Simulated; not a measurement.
# Cu2La2Ge2, r2SCAN +U with spin-orbit coupling: a self-consistent calculation at fixed positions

Program: an electronic-structure code (development build), plane waves with its own PAW datasets. The cell is a known structure type with other elements put in, then strained and with its atoms displaced. It was generated, and needn't be a real material.

## Input

Lengths are in Å, energies in eV and positions fractional. Keys for the starting density, mixing and convergence are left out.

```yaml
crystal:
  lattice:
    - [2.359585, 4.001943, 0.039501]
    - [-2.393711, 4.021646, 0.024029]
    - [0.025846, 0.061274, 7.477678]
  atoms:
    - { symbol: Cu, position: [0.324284, 0.340971, 0.707783], spin: 1, spin_axis: [0.50788, 0.86139, 0.0085] }
    - { symbol: Cu, position: [0.66951, 0.660177, 0.200249], spin: 1, spin_axis: [0.50788, 0.86139, 0.0085] }
    - { symbol: La, position: [0.989515, 0.005279, 0.997199] }
    - { symbol: La, position: [0.960428, 0.016813, 0.50053] }
    - { symbol: Ge, position: [0.34494, 0.343631, 0.271184] }
    - { symbol: Ge, position: [0.677714, 0.675684, 0.781183] }
kpoints:
  mp_grid: { grid: [5, 5, 3], shift: [0.0, 0.5, 0.0] }
magnetization:
  noncollinear: true
  spin_orbit: true
scf:
  occupations: { method: fermi_dirac }
hamiltonian:
  pseudopotentials: { kind: paw_fr }
  xc: r2scan
  hubbard:
    projectors: all-electron-ortho-atomic
    sites: [{ species: Cu, l: d, u: 4.99, j: 0.45 }]
basis:
  ecutwfc: 500
```

## Result

- Free energy: -34363.2766 eV per cell, -5727.2128 eV per atom (its zero depends on the PAW datasets)
- Energy extrapolated to zero smearing: -34363.2660 eV per cell
- Valence electrons: 88
- k-points at the start of the run: 75
- Spin: spinor wavefunctions, with every site's spin moment under 0.01 μB

Electrons near each atom are the smooth valence density's integral over a sphere (radii in Å: Cu 1.40, La 1.40, Ge 1.40). The spheres may overlap, only waves up to 11 Å⁻¹ are summed, and the values aren't ionic charges.

| Atom | Electrons |
|---|---|
| Cu 1 | 18.38 |
| Cu 2 | 18.41 |
| La 3 | 8.16 |
| La 4 | 8.17 |
| Ge 5 | 12.88 |
| Ge 6 | 12.91 |

Eigenvalues of the Hubbard occupation matrices (spin and orbital together):

- Cu 1 3d: 0.97 0.97 0.98 0.98 0.98 0.98 0.98 0.98 0.99 0.99
- Cu 2 3d: 0.97 0.97 0.98 0.98 0.98 0.98 0.98 0.98 0.99 0.99

Long-wave Fourier components of the smooth valence density, as the integral over the cell of the density times exp(-iG·r), in electrons:

| h k l | d, Å | Re | Im |
|---|---|---|---|
| 0 0 1 | 7.477 | 1.64 | 0.29 |
| 0 1 0 | 4.105 | -17.0 | -0.09 |
| 1 0 0 | 4.074 | -14.8 | 2.41 |
| 1 1 0 | 4.011 | -15.4 | 2.28 |
| 0 0 2 | 3.738 | -36.3 | -10.2 |
| 0 1 1 | 3.602 | 6.73 | 12.1 |
| 1 0 1 | 3.599 | 8.00 | 12.0 |
| 0 1 -1 | 3.594 | -7.68 | 9.98 |
| 1 1 1 | 3.559 | -8.94 | -14.1 |
| 1 0 -1 | 3.557 | -8.86 | 8.19 |
| 1 1 -1 | 3.511 | 7.12 | -8.55 |
| 1 0 2 | 2.774 | 26.2 | 5.95 |
| 0 1 2 | 2.767 | 28.1 | 5.30 |
| 0 1 -2 | 2.761 | 28.3 | -5.53 |

This state isn't known to be the ground state.
